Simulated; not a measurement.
# Ta8Al2C6, a composed functional: a self-consistent calculation at fixed positions

Program: an electronic-structure code (development build), plane waves with its own PAW datasets. The cell is disordered. It was generated, and needn't be a real material.

## Input

Lengths are in Å, energies in eV and positions fractional. Keys for the starting density, mixing and convergence are left out.

```yaml
crystal:
  lattice:
    - [6.221165, -0.122528, 0.281748]
    - [-1.163078, 5.100081, -0.484797]
    - [0.417182, -0.015597, 6.703055]
  atoms:
    - { symbol: Ta, position: [0.615063, 0.254655, 0.408959] }
    - { symbol: Ta, position: [0.442955, 0.521761, 0.155077] }
    - { symbol: Ta, position: [0.02194, 0.131442, 0.292438] }
    - { symbol: Ta, position: [0.800494, 0.757003, 0.881894] }
    - { symbol: Ta, position: [0.229736, 0.847617, 0.996596] }
    - { symbol: Ta, position: [0.202768, 0.296966, 0.829534] }
    - { symbol: Ta, position: [0.774623, 0.266427, 0.007548] }
    - { symbol: Ta, position: [0.007048, 0.63523, 0.351896] }
    - { symbol: Al, position: [0.899909, 0.38813, 0.656451] }
    - { symbol: Al, position: [0.24047, 0.686162, 0.636242] }
    - { symbol: C, position: [0.569454, 0.402271, 0.745769] }
    - { symbol: C, position: [0.231497, 0.027171, 0.552869] }
    - { symbol: C, position: [0.879079, 0.931356, 0.586735] }
    - { symbol: C, position: [0.319216, 0.950911, 0.312558] }
    - { symbol: C, position: [0.673401, 0.651671, 0.578511] }
    - { symbol: C, position: [0.56248, 0.917548, 0.606418] }
kpoints:
  mp_grid: { grid: [3, 4, 3], shift: [0.0, 0.0, 0.5] }
magnetization:
  spin_polarized: false
scf:
  occupations: { method: fermi_dirac }
  lower_state_search: "off"
hamiltonian:
  pseudopotentials: { kind: paw }
  xc:
    exchange: { pbe: { weight: 1.0, kappa: 0.964, mu: 0.1471 } }
    correlation: { pbe: { weight: 1.0, beta: 0.0483 } }
basis:
  ecutwfc: 420
```

## Result

- Free energy: -81263.9406 eV per cell, -5078.9963 eV per atom (its zero depends on the PAW datasets)
- Energy extrapolated to zero smearing: -81263.7805 eV per cell
- Valence electrons: 134
- k-points at the start of the run: 19
- Spin: not polarised

Electrons near each atom are the smooth valence density's integral over a sphere (radii in Å: Ta 1.40, Al 1.40, C 1.06). The spheres may overlap, only waves up to 11 Å⁻¹ are summed, and the values aren't ionic charges.

| Atom | Electrons |
|---|---|
| Ta 1 | 11.67 |
| Ta 2 | 11.28 |
| Ta 3 | 11.57 |
| Ta 4 | 11.64 |
| Ta 5 | 11.50 |
| Ta 6 | 11.59 |
| Ta 7 | 11.49 |
| Ta 8 | 11.78 |
| Al 9 | 3.36 |
| Al 10 | 3.18 |
| C 11 | 3.83 |
| C 12 | 3.83 |
| C 13 | 3.82 |
| C 14 | 3.91 |
| C 15 | 4.04 |
| C 16 | 3.69 |

Long-wave Fourier components of the smooth valence density, as the integral over the cell of the density times exp(-iG·r), in electrons:

| h k l | d, Å | Re | Im |
|---|---|---|---|
| 0 0 1 | 6.653 | 6.75 | -7.27 |
| 1 0 0 | 6.019 | 8.22 | 2.08 |
| 0 1 0 | 5.076 | -2.28 | -5.24 |
| 1 0 1 | 4.662 | -3.92 | -7.94 |
| 1 -1 0 | 4.428 | 4.82 | -11.0 |
| 1 0 -1 | 4.288 | 4.12 | -2.08 |
| 0 1 -1 | 4.212 | -1.18 | 1.10 |
| 1 -1 1 | 3.941 | 0.28 | 16.9 |
| 0 1 1 | 3.880 | -9.06 | 3.54 |
| 1 1 0 | 3.495 | 11.6 | -1.28 |
| 1 -1 -1 | 3.475 | 5.53 | -4.12 |
| 0 0 2 | 3.327 | 3.51 | 15.6 |
| 1 1 -1 | 3.107 | 8.37 | 12.8 |
| 1 1 1 | 3.082 | 7.59 | -22.1 |

This state isn't known to be the ground state.
